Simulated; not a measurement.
# Er4Ni2As4, PBE +U: a self-consistent calculation at fixed positions

Program: an electronic-structure code (development build), plane waves with its own PAW datasets. The cell is a known structure type with other elements put in, at an estimated volume. It was generated, and needn't be a real material.

## Input

Lengths are in Å, energies in eV and positions fractional. Keys for the starting density, mixing and convergence are left out.

```yaml
crystal:
  lattice:
    - [4.14150149, 0.0, 0.0]
    - [2.07075024, -7.87331445, 0.0]
    - [0.0, 0.0, -7.06893594]
  atoms:
    - { symbol: Er, position: [0.29708, 0.40584, 0.39476], spin: 3.0 }
    - { symbol: Er, position: [0.70292, 0.59416, 0.89476], spin: 3.0 }
    - { symbol: Er, position: [0.46603, 0.06794, 0.73448], spin: 3.0 }
    - { symbol: Er, position: [0.53397, 0.93206, 0.23448], spin: 3.0 }
    - { symbol: Ni, position: [0.09575, 0.8085, 0.57788], spin: 2.0 }
    - { symbol: Ni, position: [0.90425, 0.1915, 0.07788], spin: 2.0 }
    - { symbol: As, position: [0.06294, 0.87412, 0.94128] }
    - { symbol: As, position: [0.93706, 0.12588, 0.44128] }
    - { symbol: As, position: [0.32509, 0.34982, 0.98596] }
    - { symbol: As, position: [0.67491, 0.65018, 0.48596] }
kpoints:
  mp_grid: { grid: [5, 3, 3], shift: [0.0, 0.0, 0.5] }
magnetization:
  spin_polarized: true
scf:
  occupations: { method: fermi_dirac, width: 0.026 }
hamiltonian:
  pseudopotentials: { kind: paw }
  xc: pbe
  hubbard:
    projectors: all-electron-ortho-atomic
    sites:
      - { species: Er, l: f, u: 6.35, j: 0.54 }
      - { species: Ni, l: d, u: 7.73, j: 0.67 }
basis:
  ecutwfc: 420
```

## Result

- Free energy: -79457.5961 eV per cell, -7945.7596 eV per atom (its zero depends on the PAW datasets)
- Energy extrapolated to zero smearing: -79457.5825 eV per cell
- Valence electrons: 184
- k-points at the start of the run: 16
- Spin: collinear
- Total spin moment of the cell: about 14.3 μB

Electrons near each atom are the smooth valence density's integral over a sphere (radii in Å: Er 1.40, Ni 1.38, As 1.40). The spheres may overlap, only waves up to 11 Å⁻¹ are summed, and the values aren't ionic charges. The spin moments are the program's own, from other spheres that don't overlap.

| Atom | Electrons | Spin moment, μB |
|---|---|---|
| Er 1 | 19.76 | 2.93 |
| Er 2 | 19.76 | 2.93 |
| Er 3 | 19.81 | 3.07 |
| Er 4 | 19.81 | 3.07 |
| Ni 5 | 17.44 | 0.95 |
| Ni 6 | 17.44 | 0.95 |
| As 7 | 14.22 | -0.03 |
| As 8 | 14.22 | -0.03 |
| As 9 | 14.23 | -0.01 |
| As 10 | 14.23 | -0.01 |

Long-wave Fourier components of the smooth valence density, as its integral over the cell times exp(-iG·r), in electrons:

| h k l | d, Å | Re | Im |
|---|---|---|---|
| 0 1 0 | 7.873 | 18.9 | 0.00 |
| 0 1 1 | 5.260 | -16.5 | -12.7 |
| 0 1 -1 | 5.260 | 16.5 | -12.7 |
| 1 0 0 | 4.005 | -6.46 | 0.00 |
| 1 1 0 | 4.005 | -6.46 | 0.00 |
| 0 2 0 | 3.937 | 4.45 | 0.00 |
| 0 0 2 | 3.534 | 31.6 | 19.2 |
| 1 0 1 | 3.485 | 0.72 | 11.2 |
| 1 0 -1 | 3.485 | -0.72 | 11.2 |
| 1 1 1 | 3.485 | -0.73 | -11.2 |
| 1 1 -1 | 3.485 | 0.73 | -11.2 |
| 0 2 1 | 3.439 | 22.2 | 3.76 |
| 0 2 -1 | 3.439 | -22.2 | 3.76 |
| 1 2 0 | 3.251 | 21.6 | 0.00 |

This state isn't known to be the ground state. An open f shell has many self-consistent states, and a run often ends in a higher one.
